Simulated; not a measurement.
# NCH3F2, PBE: a self-consistent calculation at fixed positions

Program: an electronic-structure code (development build), plane waves with its own PAW datasets. The system is an isolated atom, molecule or cluster in a periodic box.

## Input

Lengths are in Å, energies in eV and positions fractional. Keys for the starting density, mixing and convergence are left out.

```yaml
crystal:
  lattice:
    - [12.073638, 0.0, 0.0]
    - [0.0, 12.360311, 0.0]
    - [0.0, 0.0, 11.650841]
  atoms:
    - { symbol: "N", position: [0.480367556, 0.532855259, 0.409859122] }
    - { symbol: C, position: [0.501350467, 0.494413628, 0.528471935] }
    - { symbol: H, position: [0.499836766, 0.613666394, 0.412633764] }
    - { symbol: H, position: [0.395506609, 0.525833682, 0.410441257] }
    - { symbol: H, position: [0.443822368, 0.526206729, 0.590140878] }
    - { symbol: F, position: [0.604493391, 0.527551948, 0.559064306] }
    - { symbol: F, position: [0.500603993, 0.386333606, 0.534256045] }
kpoints:
  mp_grid: { grid: [1, 1, 1], shift: [0.0, 0.0, 0.0] }
magnetization:
  spin_polarized: false
scf:
  occupations: { method: fixed }
  lower_state_search: "off"
hamiltonian:
  pseudopotentials: { kind: paw }
  xc: pbe
basis:
  ecutwfc: 420
```

## Result

- Free energy: -2298.9322 eV per cell, -328.4189 eV per atom (its zero depends on the PAW datasets)
- Valence electrons: 26
- k-points at the start of the run: 1
- Spin: not polarised

Electrons near each atom are the smooth valence density's integral over a sphere (radii in Å: N 1.02, C 1.06, H 0.66, F 0.96). The spheres may overlap, only waves up to 11 Å⁻¹ are summed, and the values aren't ionic charges.

| Atom | Electrons |
|---|---|
| N 1 | 5.43 |
| C 2 | 5.39 |
| H 3 | 0.94 |
| H 4 | 0.95 |
| H 5 | 0.92 |
| F 6 | 6.84 |
| F 7 | 6.86 |

Long-wave Fourier components of the smooth valence density, as its integral over the cell times exp(-iG·r), in electrons:

| h k l | d, Å | Re | Im |
|---|---|---|---|
| 0 1 0 | 12.360 | -23.2 | -1.67 |
| 1 0 0 | 12.074 | -23.7 | 2.93 |
| 0 0 1 | 11.651 | -23.4 | 1.51 |
| 1 1 0 | 8.637 | 20.6 | -0.90 |
| 1 -1 0 | 8.637 | 21.5 | -4.79 |
| 0 1 1 | 8.478 | 22.2 | 0.64 |
| 0 1 -1 | 8.478 | 19.5 | 3.15 |
| 1 0 1 | 8.384 | 19.3 | -3.85 |
| 1 0 -1 | 8.384 | 23.2 | -1.74 |
| 1 1 1 | 6.938 | -17.9 | 1.05 |
| 1 1 -1 | 6.938 | -18.9 | 0.12 |
| 1 -1 1 | 6.938 | -16.0 | 6.00 |
| 1 -1 -1 | 6.938 | -22.6 | 3.70 |
| 0 2 0 | 6.180 | 16.5 | 1.39 |

This state isn't known to be the ground state.
